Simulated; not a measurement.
# V2O8W2, PBE +U: a self-consistent calculation at fixed positions

Program: an electronic-structure code (development build), plane waves with its own PAW datasets. The cell is a known structure type with other elements put in, at an estimated volume. It was generated, and needn't be a real material.

## Input

Lengths are in Å, energies in eV and positions fractional. Keys for the starting density, mixing and convergence are left out.

```yaml
crystal:
  lattice:
    - [4.66355462, 0.0, 0.0]
    - [0.0, 5.73980555, 0.0]
    - [-0.00260641, 0.0, 4.97545882]
  atoms:
    - { symbol: V, position: [0.5, 0.6616, 0.25] }
    - { symbol: V, position: [0.5, 0.3384, 0.75] }
    - { symbol: O, position: [0.2241, 0.1105, 0.9204] }
    - { symbol: O, position: [0.7759, 0.1105, 0.5796] }
    - { symbol: O, position: [0.7759, 0.8895, 0.0796] }
    - { symbol: O, position: [0.2241, 0.8895, 0.4204] }
    - { symbol: O, position: [0.2644, 0.3772, 0.3953] }
    - { symbol: O, position: [0.7356, 0.3772, 0.1047] }
    - { symbol: O, position: [0.7356, 0.6228, 0.6047] }
    - { symbol: O, position: [0.2644, 0.6228, 0.8953] }
    - { symbol: W, position: [0.0, 0.1786, 0.25] }
    - { symbol: W, position: [0.0, 0.8214, 0.75] }
kpoints:
  mp_grid: { grid: [4, 3, 4], shift: [0.0, 0.0, 0.0] }
magnetization:
  spin_polarized: true
scf:
  occupations: { method: fermi_dirac }
hamiltonian:
  pseudopotentials: { kind: paw }
  xc: pbe
  hubbard:
    projectors: all-electron-ortho-atomic
    sites:
      - { species: V, l: d, u: 6.62, j: 0.43 }
      - { species: W, l: d, u: 1.61, j: 0.71 }
basis:
  ecutwfc: 420
```

## Result

- Free energy: -31132.0324 eV per cell, -2594.3360 eV per atom (its zero depends on the PAW datasets)
- Energy extrapolated to zero smearing: -31132.0323 eV per cell
- Valence electrons: 102
- k-points at the start of the run: 26 (the crystal's symmetry wasn't imposed)
- Spin: collinear
- Total spin moment of the cell: about 0.0 μB

Electrons near each atom are the smooth valence density's integral over a sphere (radii in Å: V 1.40, O 0.95, W 1.40). The spheres may overlap, only waves up to 11 Å⁻¹ are summed, and the values aren't ionic charges. The spin moments are the program's own, from other spheres that don't overlap.

| Atom | Electrons | Spin moment, μB |
|---|---|---|
| V 1 | 12.50 | 2.13 |
| V 2 | 12.50 | -2.13 |
| O 3 | 5.77 | 0.01 |
| O 4 | 5.77 | 0.01 |
| O 5 | 5.77 | -0.01 |
| O 6 | 5.77 | -0.01 |
| O 7 | 5.81 | 0.00 |
| O 8 | 5.81 | 0.00 |
| O 9 | 5.81 | 0.00 |
| O 10 | 5.81 | 0.00 |
| W 11 | 13.21 | -0.01 |
| W 12 | 13.21 | 0.01 |

Long-wave Fourier components of the smooth valence density, as its integral over the cell times exp(-iG·r), in electrons:

| h k l | d, Å | Re | Im |
|---|---|---|---|
| 0 1 0 | 5.740 | -0.88 | 0.00 |
| 1 0 0 | 4.664 | 0.81 | 0.00 |
| 0 1 1 | 3.760 | -1.93 | 0.00 |
| 0 1 -1 | 3.760 | 1.93 | 0.00 |
| 1 1 0 | 3.619 | 20.8 | 0.00 |
| 1 -1 0 | 3.619 | 20.8 | 0.00 |
| 1 1 -1 | 2.928 | 24.7 | 0.00 |
| 1 -1 -1 | 2.928 | -24.7 | 0.00 |
| 1 1 1 | 2.926 | -24.9 | 0.00 |
| 1 -1 1 | 2.926 | 24.9 | 0.00 |
| 0 2 0 | 2.870 | -12.1 | 0.00 |
| 0 0 2 | 2.488 | -13.5 | 0.00 |
| 0 2 1 | 2.486 | -4.99 | 0.00 |
| 0 2 -1 | 2.486 | 4.99 | 0.00 |

This state isn't known to be the ground state.
